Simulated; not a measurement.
# Sn2S2Ni3, PBEsol: a self-consistent calculation at fixed positions

Program: an electronic-structure code (development build), plane waves with its own PAW datasets. The cell is strained, with displaced atoms. It was generated, and needn't be a real material.

## Input

Lengths are in Å, energies in eV and positions fractional. Keys for the starting density, mixing and convergence are left out.

```yaml
crystal:
  lattice:
    - [2.707811, 1.602746, 4.399522]
    - [-2.809649, 1.58277, 4.469936]
    - [-0.068218, -3.061849, 4.390382]
  atoms:
    - { symbol: Sn, position: [0.512417, 0.493814, 0.492636] }
    - { symbol: S, position: [0.218448, 0.225275, 0.218735] }
    - { symbol: S, position: [0.740244, 0.845668, 0.758414] }
    - { symbol: Ni, position: [0.437868, 0.52584, 0.035609] }
    - { symbol: Ni, position: [0.011834, 0.483288, 0.527607] }
    - { symbol: Ni, position: [0.459363, 0.011505, 0.506283] }
    - { symbol: Sn, position: [0.980068, 0.020903, 0.975036] }
kpoints:
  mp_grid: { grid: [4, 4, 4], shift: [0.5, 0.5, 0.5] }
magnetization:
  spin_polarized: false
scf:
  occupations: { method: fermi_dirac }
  lower_state_search: "off"
hamiltonian:
  pseudopotentials: { kind: paw }
  xc: pbesol
basis:
  ecutwfc: 420
```

## Result

- Free energy: -31086.6075 eV per cell, -4440.9439 eV per atom (its zero depends on the PAW datasets)
- Energy extrapolated to zero smearing: -31086.5465 eV per cell
- Valence electrons: 94
- k-points at the start of the run: 32
- Spin: not polarised

Electrons near each atom are the smooth valence density's integral over a sphere (radii in Å: Sn 1.40, S 1.32, Ni 1.38). The spheres may overlap, only waves up to 11 Å⁻¹ are summed, and the values aren't ionic charges.

| Atom | Electrons |
|---|---|
| Sn 1 | 12.22 |
| S 2 | 5.74 |
| S 3 | 5.48 |
| Ni 4 | 18.07 |
| Ni 5 | 17.95 |
| Ni 6 | 18.38 |
| Sn 7 | 12.26 |

Long-wave Fourier components of the smooth valence density, as its integral over the cell times exp(-iG·r), in electrons:

| h k l | d, Å | Re | Im |
|---|---|---|---|
| 0 1 0 | 4.500 | -12.6 | -2.71 |
| 1 0 0 | 4.463 | -13.5 | -8.93 |
| 1 1 1 | 4.418 | 42.1 | 1.67 |
| 0 0 1 | 4.365 | -14.9 | 1.07 |
| 0 1 1 | 3.890 | -0.66 | 8.38 |
| 1 1 0 | 3.843 | -2.17 | 0.36 |
| 1 0 1 | 3.793 | -2.55 | 5.43 |
| 1 -1 0 | 2.758 | 4.53 | 7.49 |
| 1 2 1 | 2.755 | 4.59 | 3.27 |
| 1 0 -1 | 2.713 | 7.90 | -5.91 |
| 2 1 1 | 2.704 | 6.61 | -11.0 |
| 0 1 -1 | 2.695 | 4.87 | -0.15 |
| 1 1 2 | 2.675 | 4.96 | 2.64 |
| 0 2 1 | 2.367 | -15.6 | -5.08 |

This state isn't known to be the ground state.
